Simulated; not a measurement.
# SnLi8O6, a composed functional: a self-consistent calculation at fixed positions

Program: an electronic-structure code (development build), plane waves with its own PAW datasets. The cell is strained, with displaced atoms. It was generated, and needn't be a real material.

## Input

Lengths are in Å, energies in eV and positions fractional. Keys for the starting density, mixing and convergence are left out.

```yaml
crystal:
  lattice:
    - [2.663258, 4.702743, 0.068587]
    - [-2.940082, 4.862567, 0.12594]
    - [0.038857, -3.083834, 5.09968]
  atoms:
    - { symbol: Sn, position: [0.000223, 0.973216, 0.986857] }
    - { symbol: Li, position: [0.45763, 0.132935, 0.345298] }
    - { symbol: Li, position: [0.790121, 0.46049, 0.351368] }
    - { symbol: Li, position: [0.124254, 0.754091, 0.339187] }
    - { symbol: Li, position: [0.552409, 0.862669, 0.65053] }
    - { symbol: Li, position: [0.194379, 0.566814, 0.635354] }
    - { symbol: Li, position: [0.903316, 0.199823, 0.673739] }
    - { symbol: Li, position: [0.339747, 0.311332, 0.007254] }
    - { symbol: Li, position: [0.69877, 0.644653, 0.028168] }
    - { symbol: O, position: [0.365657, 0.785682, 0.250018] }
    - { symbol: O, position: [0.064108, 0.421906, 0.245652] }
    - { symbol: O, position: [0.787526, 0.072206, 0.239312] }
    - { symbol: O, position: [0.640812, 0.177292, 0.737978] }
    - { symbol: O, position: [0.909322, 0.634653, 0.738912] }
    - { symbol: O, position: [0.191812, 0.927139, 0.738154] }
kpoints:
  mp_grid: { grid: [4, 4, 4], shift: [0.5, 0.0, 0.0] }
magnetization:
  spin_polarized: false
scf:
  occupations: { method: fermi_dirac, width: 0.0213 }
  lower_state_search: "off"
hamiltonian:
  pseudopotentials: { kind: paw }
  xc: { exchange: r2scan, correlation: pbesol }
basis:
  ecutwfc: 500
```

## Result

- Free energy: -11124.5782 eV per cell, -741.6385 eV per atom (its zero depends on the PAW datasets)
- Energy extrapolated to zero smearing: -11124.5782 eV per cell
- Valence electrons: 74
- k-points at the start of the run: 32
- Spin: not polarised

Electrons near each atom are the smooth valence density's integral over a sphere (radii in Å: Sn 1.40, Li 1.40, O 0.95). The spheres may overlap, only waves up to 11 Å⁻¹ are summed, and the values aren't ionic charges.

| Atom | Electrons |
|---|---|
| Sn 1 | 12.92 |
| Li 2 | 3.57 |
| Li 3 | 4.03 |
| Li 4 | 4.59 |
| Li 5 | 4.40 |
| Li 6 | 4.32 |
| Li 7 | 5.13 |
| Li 8 | 2.77 |
| Li 9 | 2.92 |
| O 10 | 5.78 |
| O 11 | 5.76 |
| O 12 | 5.77 |
| O 13 | 5.80 |
| O 14 | 5.84 |
| O 15 | 5.83 |

Long-wave Fourier components of the smooth valence density, as the integral over the cell of the density times exp(-iG·r), in electrons:

| h k l | d, Å | Re | Im |
|---|---|---|---|
| 0 0 1 | 5.161 | 6.86 | 0.29 |
| 0 1 0 | 4.768 | 12.9 | 4.01 |
| 1 0 0 | 4.513 | 14.9 | 1.30 |
| 1 1 -1 | 4.512 | 11.1 | 0.11 |
| 1 1 0 | 4.137 | 9.23 | 3.91 |
| 0 1 -1 | 4.103 | 9.29 | -3.71 |
| 1 0 -1 | 4.019 | 10.8 | -1.24 |
| 0 1 1 | 3.106 | 5.55 | 3.98 |
| 1 0 1 | 2.996 | 3.81 | 2.05 |
| 1 1 -2 | 2.950 | 3.56 | -1.34 |
| 1 2 -1 | 2.837 | -6.86 | 4.59 |
| 1 -1 0 | 2.798 | -7.50 | -1.93 |
| 2 1 -1 | 2.701 | -4.69 | 0.38 |
| 1 1 1 | 2.646 | 3.28 | 1.88 |

This state isn't known to be the ground state.
